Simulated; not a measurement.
# I2Cl4Rb2Au, a composed functional: a self-consistent calculation at fixed positions

Program: an electronic-structure code (development build), plane waves with its own PAW datasets. The cell is a known structure type with other elements put in, at an estimated volume. It was generated, and needn't be a real material.

## Input

Lengths are in Å, energies in eV and positions fractional. Keys for the starting density, mixing and convergence are left out.

```yaml
crystal:
  lattice:
    - [-4.083536, 4.083536, 4.506852]
    - [4.083536, -4.083536, 4.506852]
    - [4.083536, 4.083536, -4.506852]
  atoms:
    - { symbol: I, position: [0.34743, 0.34743, 0.0] }
    - { symbol: I, position: [0.65257, 0.65257, 0.0] }
    - { symbol: Cl, position: [0.1997, 0.1997, 0.3994] }
    - { symbol: Cl, position: [0.1997, 0.8003, 0.0] }
    - { symbol: Cl, position: [0.8003, 0.8003, 0.6006] }
    - { symbol: Cl, position: [0.8003, 0.1997, 0.0] }
    - { symbol: Rb, position: [0.75, 0.25, 0.5] }
    - { symbol: Rb, position: [0.25, 0.75, 0.5] }
    - { symbol: Au, position: [0.0, 0.0, 0.0] }
kpoints:
  mp_grid: { grid: [2, 2, 2], shift: [0, 0, 0] }
magnetization:
  spin_polarized: false
scf:
  occupations: { method: fermi_dirac }
hamiltonian:
  pseudopotentials: { kind: paw }
  xc: { preset: r2scan0, exx: 0.312 }
basis:
  ecutwfc: 500
```

## Result

The hybrid ran on the mesh above. Its free energy and density were then corrected to a 3×3×3 mesh, by adding the change that an r2SCAN run showed between the two meshes.

- Free energy: -39113.6202 eV per cell, -4345.9578 eV per atom (its zero depends on the PAW datasets)
- Valence electrons: 99
- k-points at the start of the run: 4
- Spin: not polarised

Electrons near each atom are the smooth valence density's integral over a sphere (radii in Å: I 1.40, Cl 1.28, Rb 1.40, Au 1.40). The spheres may overlap, only waves up to 11 Å⁻¹ are summed, and the values aren't ionic charges.

| Atom | Electrons |
|---|---|
| I 1 | 15.07 |
| I 2 | 15.07 |
| Cl 3 | 6.26 |
| Cl 4 | 6.26 |
| Cl 5 | 6.26 |
| Cl 6 | 6.26 |
| Rb 7 | 7.43 |
| Rb 8 | 7.43 |
| Au 9 | 18.05 |

Long-wave Fourier components of the smooth valence density, as its integral over the cell times exp(-iG·r), in electrons:

| h k l | d, Å | Re | Im |
|---|---|---|---|
| 0 1 0 | 6.052 | 7.07 | 0.00 |
| 0 1 -1 | 6.052 | 7.07 | 0.00 |
| 1 0 0 | 6.052 | 7.07 | 0.00 |
| 1 0 -1 | 6.052 | 7.07 | 0.00 |
| 0 0 1 | 5.775 | 33.8 | 0.00 |
| 1 -1 0 | 5.775 | 33.8 | 0.00 |
| 1 1 -1 | 4.507 | 14.5 | 0.00 |
| 1 -1 1 | 4.083 | 34.7 | 0.00 |
| 1 -1 -1 | 4.083 | 34.7 | 0.00 |
| 0 2 -1 | 3.553 | 16.9 | 0.00 |
| 1 1 0 | 3.553 | 16.9 | 0.00 |
| 1 1 -2 | 3.553 | 16.9 | 0.00 |
| 2 0 -1 | 3.553 | 16.9 | 0.00 |
| 0 1 1 | 3.385 | -4.13 | 0.00 |

This state isn't known to be the ground state.
